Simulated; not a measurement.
# NaRh4As3, PBE: a self-consistent calculation at fixed positions

Program: an electronic-structure code (development build), plane waves with its own PAW datasets. The cell is a known structure type with other elements put in, then strained and with its atoms displaced. It was generated, and needn't be a real material.

## Input

Lengths are in Å, energies in eV and positions fractional. Keys for the starting density, mixing and convergence are left out.

```yaml
crystal:
  lattice:
    - [2.094985, 3.593439, 0.041406]
    - [-2.118885, 3.607238, 0.044196]
    - [0.000638, -2.270389, 11.0508]
  atoms:
    - { symbol: Na, position: [0.505866, 0.487499, 0.506814] }
    - { symbol: Rh, position: [0.105843, 0.070969, 0.262436] }
    - { symbol: Rh, position: [0.908626, 0.907816, 0.723036] }
    - { symbol: Rh, position: [0.307798, 0.249763, 0.891053] }
    - { symbol: Rh, position: [0.784538, 0.67336, 0.109488] }
    - { symbol: As, position: [0.225101, 0.236015, 0.662692] }
    - { symbol: As, position: [0.762047, 0.743338, 0.319336] }
    - { symbol: As, position: [0.068796, 0.97925, 0.025679] }
kpoints:
  mp_grid: { grid: [5, 5, 2], shift: [0.0, 0.0, 0.5] }
magnetization:
  spin_polarized: false
scf:
  occupations: { method: fermi_dirac }
  lower_state_search: "off"
hamiltonian:
  pseudopotentials: { kind: paw }
  xc: pbe
basis:
  ecutwfc: 420
```

## Result

- Free energy: -41667.5680 eV per cell, -5208.4460 eV per atom (its zero depends on the PAW datasets)
- Energy extrapolated to zero smearing: -41667.4797 eV per cell
- Valence electrons: 122
- k-points at the start of the run: 25
- Spin: not polarised

Electrons near each atom are the smooth valence density's integral over a sphere (radii in Å: Na 1.40, Rh 1.40, As 1.40). The spheres may overlap, only waves up to 11 Å⁻¹ are summed, and the values aren't ionic charges.

| Atom | Electrons |
|---|---|
| Na 1 | 8.27 |
| Rh 2 | 16.22 |
| Rh 3 | 16.09 |
| Rh 4 | 15.93 |
| Rh 5 | 16.23 |
| As 6 | 14.16 |
| As 7 | 14.28 |
| As 8 | 14.03 |

Long-wave Fourier components of the smooth valence density, as its integral over the cell times exp(-iG·r), in electrons:

| h k l | d, Å | Re | Im |
|---|---|---|---|
| 0 0 1 | 11.077 | 13.2 | -2.93 |
| 0 0 2 | 5.538 | -16.7 | -9.07 |
| 0 0 3 | 3.692 | 22.3 | 0.83 |
| 0 1 0 | 3.630 | 20.1 | 0.97 |
| 1 0 0 | 3.609 | 23.7 | -4.67 |
| 1 1 -1 | 3.570 | 18.9 | -1.69 |
| 0 1 -1 | 3.553 | -11.8 | -0.60 |
| 1 1 0 | 3.535 | -16.9 | -3.95 |
| 1 0 -1 | 3.535 | -7.33 | 1.09 |
| 0 1 1 | 3.356 | 32.0 | 3.00 |
| 1 0 1 | 3.337 | 30.2 | -8.65 |
| 1 1 -2 | 3.275 | 19.4 | 1.90 |
| 1 1 1 | 3.197 | -27.6 | -3.07 |
| 0 1 -2 | 3.180 | -23.6 | -2.27 |

This state isn't known to be the ground state.
